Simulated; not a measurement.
# Se2EuCs, a composed functional: a self-consistent calculation at fixed positions

Program: an electronic-structure code (development build), plane waves with its own PAW datasets. The cell is a known structure type with other elements put in, then strained and with its atoms displaced. It was generated, and needn't be a real material.

## Input

Lengths are in Å, energies in eV and positions fractional. Keys for the starting density, mixing and convergence are left out.

```yaml
crystal:
  lattice:
    - [4.655407, -0.045951, 0.049538]
    - [-2.367498, 3.978318, -0.087335]
    - [-2.251224, 1.210541, 8.021407]
  atoms:
    - { symbol: Se, position: [0.301613, 0.76876, 0.724193] }
    - { symbol: Se, position: [0.787144, 0.29237, 0.336753] }
    - { symbol: Eu, position: [0.543527, 0.56004, 0.521347], spin: 7.0 }
    - { symbol: Cs, position: [0.980157, 0.981842, 0.974923] }
kpoints:
  mp_grid: { grid: [3, 3, 1], shift: [0, 0, 0] }
magnetization:
  spin_polarized: true
scf:
  occupations: { method: fermi_dirac }
hamiltonian:
  pseudopotentials: { kind: paw }
  xc:
    exchange: pbe
    correlation: pbe
    exx: { coeff: 0.247, omega: 0.193 }
basis:
  ecutwfc: 420
```

## Result

The hybrid ran on the mesh above. Its free energy and density were then corrected to a 5×5×3 mesh, by adding the change that a PBE run showed between the two meshes.

- Free energy: -25391.0326 eV per cell, -6347.7581 eV per atom (its zero depends on the PAW datasets)
- Valence electrons: 58
- k-points at the start of the run: 5
- Spin: collinear
- Total spin moment of the cell: about 6.0 μB

Electrons near each atom are the smooth valence density's integral over a sphere (radii in Å: Se 1.40, Eu 1.40, Cs 1.40). The spheres may overlap, only waves up to 11 Å⁻¹ are summed, and the values aren't ionic charges. The spin moments are the program's own, from other spheres that don't overlap.

| Atom | Electrons | Spin moment, μB |
|---|---|---|
| Se 1 | 15.07 | -0.14 |
| Se 2 | 14.99 | -0.19 |
| Eu 3 | 14.55 | 6.36 |
| Cs 4 | 6.72 | -0.01 |

Long-wave Fourier components of the smooth valence density, as its integral over the cell times exp(-iG·r), in electrons:

| h k l | d, Å | Re | Im |
|---|---|---|---|
| 0 0 1 | 8.063 | -18.1 | 5.21 |
| 0 0 2 | 4.031 | -2.29 | 5.63 |
| 1 -1 -1 | 3.967 | 4.93 | -2.20 |
| 1 0 0 | 3.926 | -7.74 | 3.99 |
| 0 1 0 | 3.921 | -8.07 | 5.19 |
| 1 -1 0 | 3.877 | -9.05 | 3.43 |
| 1 0 -1 | 3.776 | -7.32 | 0.29 |
| 0 1 1 | 3.723 | -6.97 | 4.07 |
| 0 1 -1 | 3.358 | 36.5 | -2.67 |
| 1 0 1 | 3.326 | 32.9 | -13.3 |
| 1 -1 -2 | 3.309 | 28.2 | 7.29 |
| 1 -1 1 | 3.158 | -1.73 | -0.65 |
| 1 0 -2 | 3.069 | 8.37 | 1.08 |
| 0 1 2 | 3.015 | 8.02 | -1.35 |

This state isn't known to be the ground state.
